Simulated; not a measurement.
# Ge4Nd2Ni2, PBE: a self-consistent calculation at fixed positions

Program: an electronic-structure code (development build), plane waves with its own PAW datasets. The cell is a known structure type with other elements put in, then strained and with its atoms displaced. It was generated, and needn't be a real material.

## Input

Lengths are in Å, energies in eV and positions fractional. Keys for the starting density, mixing and convergence are left out.

```yaml
crystal:
  lattice:
    - [4.195782, 0.032985, -0.067576]
    - [2.032707, -8.423463, -0.044107]
    - [0.066959, -0.005174, -4.107224]
  atoms:
    - { symbol: Ge, position: [0.452098, 0.084359, 0.75219] }
    - { symbol: Ge, position: [0.556138, 0.922841, 0.243131] }
    - { symbol: Nd, position: [0.118261, 0.787894, 0.784104] }
    - { symbol: Nd, position: [0.902926, 0.235954, 0.22274] }
    - { symbol: Ge, position: [0.729637, 0.50396, 0.776947] }
    - { symbol: Ge, position: [0.216906, 0.514654, 0.265045] }
    - { symbol: Ni, position: [0.337681, 0.370322, 0.746851] }
    - { symbol: Ni, position: [0.671756, 0.623281, 0.245736] }
kpoints:
  mp_grid: { grid: [5, 2, 5], shift: [0.0, 0.0, 0.0] }
magnetization:
  spin_polarized: false
scf:
  occupations: { method: fermi_dirac }
  lower_state_search: "off"
hamiltonian:
  pseudopotentials: { kind: paw }
  xc: pbe
basis:
  ecutwfc: 420
```

## Result

- Free energy: -43523.3565 eV per cell, -5440.4196 eV per atom (its zero depends on the PAW datasets)
- Energy extrapolated to zero smearing: -43522.7557 eV per cell
- Valence electrons: 120
- k-points at the start of the run: 26
- Spin: not polarised

Electrons near each atom are the smooth valence density's integral over a sphere (radii in Å: Ge 1.40, Nd 1.40, Ni 1.38). The spheres may overlap, only waves up to 11 Å⁻¹ are summed, and the values aren't ionic charges.

| Atom | Electrons |
|---|---|
| Ge 1 | 13.14 |
| Ge 2 | 13.10 |
| Nd 3 | 11.60 |
| Nd 4 | 11.56 |
| Ge 5 | 13.45 |
| Ge 6 | 13.34 |
| Ni 7 | 18.05 |
| Ni 8 | 18.17 |

Long-wave Fourier components of the smooth valence density, as its integral over the cell times exp(-iG·r), in electrons:

| h k l | d, Å | Re | Im |
|---|---|---|---|
| 0 1 0 | 8.439 | -23.5 | 0.23 |
| 0 2 0 | 4.220 | 16.6 | -0.57 |
| 0 0 1 | 4.106 | 5.08 | -0.18 |
| 1 0 0 | 4.085 | -21.7 | 0.23 |
| 1 1 0 | 4.055 | -17.3 | -0.77 |
| 0 1 1 | 3.696 | 16.8 | 2.35 |
| 0 1 -1 | 3.688 | -16.4 | -0.56 |
| 1 -1 0 | 3.388 | 5.13 | -1.76 |
| 1 2 0 | 3.337 | 0.97 | 3.10 |
| 0 2 1 | 2.947 | -17.2 | -1.03 |
| 1 0 1 | 2.942 | 19.5 | -1.76 |
| 0 2 -1 | 2.938 | 14.6 | 1.24 |
| 1 1 1 | 2.933 | -17.2 | 0.39 |
| 1 0 -1 | 2.852 | -17.2 | 7.37 |

This state isn't known to be the ground state.
